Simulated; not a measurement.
# P2Sb2Mn2, PBE: a self-consistent calculation at fixed positions

Program: an electronic-structure code (development build), plane waves with its own PAW datasets. The cell is a known structure type with other elements put in, then strained and with its atoms displaced. It was generated, and needn't be a real material.

## Input

Lengths are in Å, energies in eV and positions fractional. Keys for the starting density, mixing and convergence are left out.

```yaml
crystal:
  lattice:
    - [3.793258, -0.01136, 0.077865]
    - [-0.01136, 3.660392, 0.086849]
    - [0.15895, 0.17729, 7.795225]
  atoms:
    - { symbol: P, position: [0.014787, 0.501197, 0.146899] }
    - { symbol: P, position: [0.510246, 0.004278, 0.851214] }
    - { symbol: Sb, position: [0.002765, 0.512535, 0.654215] }
    - { symbol: Sb, position: [0.488162, 0.987891, 0.350445] }
    - { symbol: Mn, position: [0.000967, 0.996687, 0.006546] }
    - { symbol: Mn, position: [0.500815, 0.493156, 0.996655] }
kpoints:
  mp_grid: { grid: [5, 5, 3], shift: [0.0, 0.5, 0.5] }
magnetization:
  spin_polarized: false
scf:
  occupations: { method: fermi_dirac }
  lower_state_search: "off"
hamiltonian:
  pseudopotentials: { kind: paw }
  xc: pbe
basis:
  ecutwfc: 420
```

## Result

- Free energy: -22277.2234 eV per cell, -3712.8706 eV per atom (its zero depends on the PAW datasets)
- Energy extrapolated to zero smearing: -22277.1170 eV per cell
- Valence electrons: 70
- k-points at the start of the run: 38
- Spin: not polarised

Electrons near each atom are the smooth valence density's integral over a sphere (radii in Å: P 1.39, Sb 1.40, Mn 1.40). The spheres may overlap, only waves up to 11 Å⁻¹ are summed, and the values aren't ionic charges.

| Atom | Electrons |
|---|---|
| P 1 | 5.33 |
| P 2 | 5.23 |
| Sb 3 | 12.85 |
| Sb 4 | 12.85 |
| Mn 5 | 15.47 |
| Mn 6 | 15.47 |

Long-wave Fourier components of the smooth valence density, as its integral over the cell times exp(-iG·r), in electrons:

| h k l | d, Å | Re | Im |
|---|---|---|---|
| 0 0 1 | 7.784 | 17.6 | -0.03 |
| 0 0 2 | 3.892 | 15.4 | -0.30 |
| 1 0 0 | 3.791 | 0.02 | -1.05 |
| 0 1 0 | 3.657 | 0.01 | 1.27 |
| 1 0 1 | 3.465 | -0.51 | 12.0 |
| 0 1 1 | 3.371 | -0.20 | -13.9 |
| 1 0 -1 | 3.354 | 0.95 | -10.9 |
| 0 1 -1 | 3.252 | -0.30 | 11.5 |
| 1 0 2 | 2.773 | -0.24 | -19.4 |
| 0 1 2 | 2.729 | 0.49 | 16.1 |
| 1 0 -2 | 2.661 | -0.65 | 18.9 |
| 1 -1 0 | 2.642 | 0.90 | -1.02 |
| 1 1 0 | 2.622 | 1.09 | 0.36 |
| 0 1 -2 | 2.605 | 0.28 | -16.4 |

This state isn't known to be the ground state.
